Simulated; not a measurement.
# Co2Sc6C8, a composed functional: a self-consistent calculation at fixed positions

Program: an electronic-structure code (development build), plane waves with its own PAW datasets. The cell is strained, with displaced atoms. It was generated, and needn't be a real material.

## Input

Lengths are in Å, energies in eV and positions fractional. Keys for the starting density, mixing and convergence are left out.

```yaml
crystal:
  lattice:
    - [5.613465, -0.093912, -0.035552]
    - [2.90839, -6.043441, -0.207774]
    - [1.432796, -0.193524, -5.510601]
  atoms:
    - { symbol: Co, position: [0.270552, 0.003939, 0.740067] }
    - { symbol: Co, position: [0.73085, 0.99699, 0.280631] }
    - { symbol: Sc, position: [0.761387, 0.997084, 0.757884] }
    - { symbol: Sc, position: [0.235275, 0.000491, 0.261679] }
    - { symbol: Sc, position: [0.173817, 0.62568, 0.998463] }
    - { symbol: Sc, position: [0.812407, 0.372412, 0.000331] }
    - { symbol: Sc, position: [0.307022, 0.380494, 0.488681] }
    - { symbol: Sc, position: [0.701031, 0.625952, 0.501705] }
    - { symbol: C, position: [0.546927, 0.757569, 0.919656] }
    - { symbol: C, position: [0.737236, 0.733912, 0.073932] }
    - { symbol: C, position: [0.464698, 0.251395, 0.071084] }
    - { symbol: C, position: [0.297695, 0.261452, 0.930133] }
    - { symbol: C, position: [0.218266, 0.73748, 0.573021] }
    - { symbol: C, position: [0.030218, 0.755833, 0.412086] }
    - { symbol: C, position: [0.789089, 0.248829, 0.432743] }
    - { symbol: C, position: [0.949325, 0.253707, 0.595502] }
kpoints:
  mp_grid: { grid: [4, 3, 4], shift: [0.5, 0.5, 0.5] }
magnetization:
  spin_polarized: false
scf:
  occupations: { method: fermi_dirac }
  lower_state_search: "off"
hamiltonian:
  pseudopotentials: { kind: paw }
  xc: { exchange: r2scan, correlation: pbe }
basis:
  ecutwfc: 500
```

## Result

- Free energy: -25126.9797 eV per cell, -1570.4362 eV per atom (its zero depends on the PAW datasets)
- Energy extrapolated to zero smearing: -25126.9090 eV per cell
- Valence electrons: 132
- k-points at the start of the run: 24
- Spin: not polarised

Electrons near each atom are the smooth valence density's integral over a sphere (radii in Å: Co 1.39, Sc 1.40, C 1.06). The spheres may overlap, only waves up to 11 Å⁻¹ are summed, and the values aren't ionic charges.

| Atom | Electrons |
|---|---|
| Co 1 | 17.00 |
| Co 2 | 17.13 |
| Sc 3 | 9.88 |
| Sc 4 | 9.80 |
| Sc 5 | 9.85 |
| Sc 6 | 9.72 |
| Sc 7 | 9.75 |
| Sc 8 | 9.80 |
| C 9 | 4.04 |
| C 10 | 4.08 |
| C 11 | 4.28 |
| C 12 | 4.24 |
| C 13 | 4.00 |
| C 14 | 4.10 |
| C 15 | 4.09 |
| C 16 | 4.13 |

Long-wave Fourier components of the smooth valence density, as its integral over the cell times exp(-iG·r), in electrons:

| h k l | d, Å | Re | Im |
|---|---|---|---|
| 0 1 0 | 5.985 | 22.9 | 0.27 |
| 0 0 1 | 5.493 | -3.82 | 0.16 |
| 1 1 0 | 4.971 | -4.44 | 1.62 |
| 1 0 0 | 4.909 | -0.46 | 1.27 |
| 1 1 1 | 4.284 | 17.0 | -0.58 |
| 0 1 1 | 4.179 | -3.29 | 0.00 |
| 1 0 1 | 4.106 | 15.7 | -1.30 |
| 0 1 -1 | 3.927 | -4.30 | -0.91 |
| 1 0 -1 | 3.334 | -15.0 | -0.36 |
| 1 1 -1 | 3.284 | -16.9 | -0.23 |
| 1 2 0 | 3.240 | -3.11 | -2.21 |
| 1 -1 0 | 3.189 | -2.14 | -0.97 |
| 1 2 1 | 3.079 | -3.25 | -2.15 |
| 0 2 0 | 2.993 | 19.2 | -0.01 |

This state isn't known to be the ground state.
